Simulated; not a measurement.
# Bi4Fe3O12, a composed functional: a self-consistent calculation at fixed positions

Program: an electronic-structure code (development build), plane waves with its own PAW datasets. The cell is a crystal's, with a point defect. It was generated, and needn't be a real material.

## Input

Lengths are in Å, energies in eV and positions fractional. Keys for the starting density, mixing and convergence are left out.

```yaml
crystal:
  lattice:
    - [8.448599, -1.635609, -4.593958]
    - [-0.013026, 3.375903, -4.611995]
    - [2.826843, 1.623989, 4.617287]
  atoms:
    - { symbol: Bi, position: [0.168781, 0.539893, 0.900762] }
    - { symbol: Bi, position: [0.675523, 0.543887, 0.41663] }
    - { symbol: Bi, position: [0.432131, 0.032147, 0.167181] }
    - { symbol: Bi, position: [0.930827, 0.042076, 0.664452] }
    - { symbol: Fe, position: [0.068789, 0.203341, 0.250856] }
    - { symbol: Fe, position: [0.313869, 0.705592, 0.494768] }
    - { symbol: Fe, position: [0.816391, 0.708449, 0.991876] }
    - { symbol: O, position: [0.408983, 0.389369, 0.602959] }
    - { symbol: O, position: [0.90143, 0.417857, 0.101911] }
    - { symbol: O, position: [0.214415, 0.394057, 0.260373] }
    - { symbol: O, position: [0.706864, 0.395266, 0.756494] }
    - { symbol: O, position: [0.230684, 0.913243, 0.291513] }
    - { symbol: O, position: [0.730559, 0.906817, 0.798823] }
    - { symbol: O, position: [0.480855, 0.406737, 0.142618] }
    - { symbol: O, position: [0.993608, 0.394863, 0.650878] }
    - { symbol: O, position: [0.166614, 0.877997, 0.818097] }
    - { symbol: O, position: [0.66596, 0.891228, 0.314412] }
    - { symbol: O, position: [0.449212, 0.889974, 0.671038] }
    - { symbol: O, position: [0.955086, 0.882811, 0.155453] }
kpoints:
  mp_grid: { grid: [2, 4, 4], shift: [0.5, 0.5, 0.5] }
magnetization:
  spin_polarized: false
scf:
  occupations: { method: fermi_dirac }
  lower_state_search: "off"
hamiltonian:
  pseudopotentials: { kind: paw }
  xc:
    exchange: { pbe: { weight: 1.0, kappa: 0.858, mu: 0.2203 } }
    correlation: pbe
basis:
  ecutwfc: 420
```

## Result

- Free energy: -69842.5669 eV per cell, -3675.9246 eV per atom (its zero depends on the PAW datasets)
- Energy extrapolated to zero smearing: -69842.2431 eV per cell
- Valence electrons: 180
- k-points at the start of the run: 16
- Spin: not polarised

Electrons near each atom are the smooth valence density's integral over a sphere (radii in Å: Bi 1.40, Fe 1.40, O 0.95). The spheres may overlap, only waves up to 11 Å⁻¹ are summed, and the values aren't ionic charges.

| Atom | Electrons |
|---|---|
| Bi 1 | 12.65 |
| Bi 2 | 12.54 |
| Bi 3 | 12.57 |
| Bi 4 | 12.58 |
| Fe 5 | 15.67 |
| Fe 6 | 15.95 |
| Fe 7 | 16.13 |
| O 8 | 5.47 |
| O 9 | 5.58 |
| O 10 | 5.57 |
| O 11 | 5.45 |
| O 12 | 5.57 |
| O 13 | 5.51 |
| O 14 | 5.44 |
| O 15 | 5.63 |
| O 16 | 5.62 |
| O 17 | 5.51 |
| O 18 | 5.52 |
| O 19 | 5.62 |

Long-wave Fourier components of the smooth valence density, as its integral over the cell times exp(-iG·r), in electrons:

| h k l | d, Å | Re | Im |
|---|---|---|---|
| 1 0 0 | 9.241 | 14.0 | -6.60 |
| 1 1 0 | 4.883 | -3.00 | -13.0 |
| 0 0 1 | 4.859 | 0.11 | -12.1 |
| 0 1 -1 | 4.839 | 12.8 | 6.68 |
| 0 1 0 | 4.718 | -4.01 | 14.6 |
| 1 0 1 | 4.624 | 6.17 | 15.9 |
| 2 0 0 | 4.620 | -9.35 | 8.58 |
| 1 1 -1 | 4.612 | -14.3 | 2.20 |
| 1 0 -1 | 4.037 | 26.4 | 4.97 |
| 1 -1 1 | 4.022 | -3.31 | -29.5 |
| 2 1 0 | 4.004 | 7.44 | -23.4 |
| 1 -1 0 | 3.744 | 8.08 | 8.77 |
| 2 0 1 | 3.661 | -7.01 | -6.79 |
| 2 1 -1 | 3.657 | 9.64 | -6.51 |

This state isn't known to be the ground state.
